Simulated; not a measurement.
# Cd10K4, a composed functional: a self-consistent calculation at fixed positions

Program: an electronic-structure code (development build), plane waves with its own PAW datasets. The cell is a known structure type with other elements put in, at an estimated volume, with no exact symmetry. It was generated, and needn't be a real material.

## Input

Lengths are in Å, energies in eV and positions fractional. Keys for the starting density, mixing and convergence are left out.

```yaml
crystal:
  lattice:
    - [7.04378168, -0.19859468, -0.0548913]
    - [-0.20806511, 7.5972122, 0.00626293]
    - [-3.21974418, 0.09486528, 6.48498776]
  atoms:
    - { symbol: Cd, position: [0.368764, 0.10895, 0.085921] }
    - { symbol: Cd, position: [0.694791, 0.646662, 0.446435] }
    - { symbol: Cd, position: [0.666037, 0.883411, 0.934051] }
    - { symbol: Cd, position: [0.33875, 0.400655, 0.574238] }
    - { symbol: Cd, position: [0.40318, 0.375736, 0.289523] }
    - { symbol: Cd, position: [0.60318, 0.913038, 0.270047] }
    - { symbol: Cd, position: [0.606472, 0.595388, 0.76033] }
    - { symbol: Cd, position: [0.388804, 0.136797, 0.76992] }
    - { symbol: K, position: [0.148588, 0.829599, 0.423092] }
    - { symbol: K, position: [0.829508, 0.334541, 0.067488] }
    - { symbol: K, position: [0.82379, 0.15919, 0.595199] }
    - { symbol: K, position: [0.19034, 0.631243, 0.950414] }
    - { symbol: Cd, position: [0.99988, 0.995224, 0.992987] }
    - { symbol: Cd, position: [0.017321, 0.517023, 0.522345] }
kpoints:
  mp_grid: { grid: [3, 3, 3], shift: [0.5, 0.0, 0.0] }
magnetization:
  spin_polarized: false
scf:
  occupations: { method: cold, width: 0.1093 }
  lower_state_search: "off"
hamiltonian:
  pseudopotentials: { kind: paw }
  xc: { exchange: { b88: 0.51, rpw86: 0.49 }, correlation: vwn5 }
basis:
  ecutwfc: 420
```

## Result

- Free energy: -89686.4016 eV per cell, -6406.1715 eV per atom (its zero depends on the PAW datasets)
- Energy extrapolated to zero smearing: -89686.4001 eV per cell
- Valence electrons: 236
- k-points at the start of the run: 14
- Spin: not polarised

Electrons near each atom are the smooth valence density's integral over a sphere (radii in Å: Cd 1.40, K 1.40). The spheres may overlap, only waves up to 11 Å⁻¹ are summed, and the values aren't ionic charges.

| Atom | Electrons |
|---|---|
| Cd 1 | 19.49 |
| Cd 2 | 19.26 |
| Cd 3 | 19.20 |
| Cd 4 | 19.62 |
| Cd 5 | 19.14 |
| Cd 6 | 19.35 |
| Cd 7 | 19.22 |
| Cd 8 | 19.16 |
| K 9 | 7.95 |
| K 10 | 7.94 |
| K 11 | 7.96 |
| K 12 | 7.94 |
| Cd 13 | 19.15 |
| Cd 14 | 19.22 |

Long-wave Fourier components of the smooth valence density, as its integral over the cell times exp(-iG·r), in electrons:

| h k l | d, Å | Re | Im |
|---|---|---|---|
| 0 1 0 | 7.588 | 0.17 | -0.58 |
| 0 0 1 | 6.460 | -3.15 | 3.95 |
| 1 0 0 | 6.279 | -44.1 | 2.53 |
| 1 0 -1 | 6.077 | -1.37 | -1.52 |
| 1 -1 0 | 4.959 | 42.1 | -2.77 |
| 0 1 1 | 4.921 | 67.6 | -15.6 |
| 0 1 -1 | 4.916 | 65.6 | 6.90 |
| 1 -1 -1 | 4.860 | -6.16 | -10.4 |
| 1 1 0 | 4.725 | -48.0 | 16.4 |
| 1 1 -1 | 4.635 | -2.81 | -13.2 |
| 0 2 0 | 3.794 | 37.3 | -4.02 |
| 1 0 1 | 3.738 | -2.57 | 5.00 |
| 1 0 -2 | 3.610 | 82.5 | 12.5 |
| 2 0 -1 | 3.515 | 4.23 | 5.12 |

This state isn't known to be the ground state.
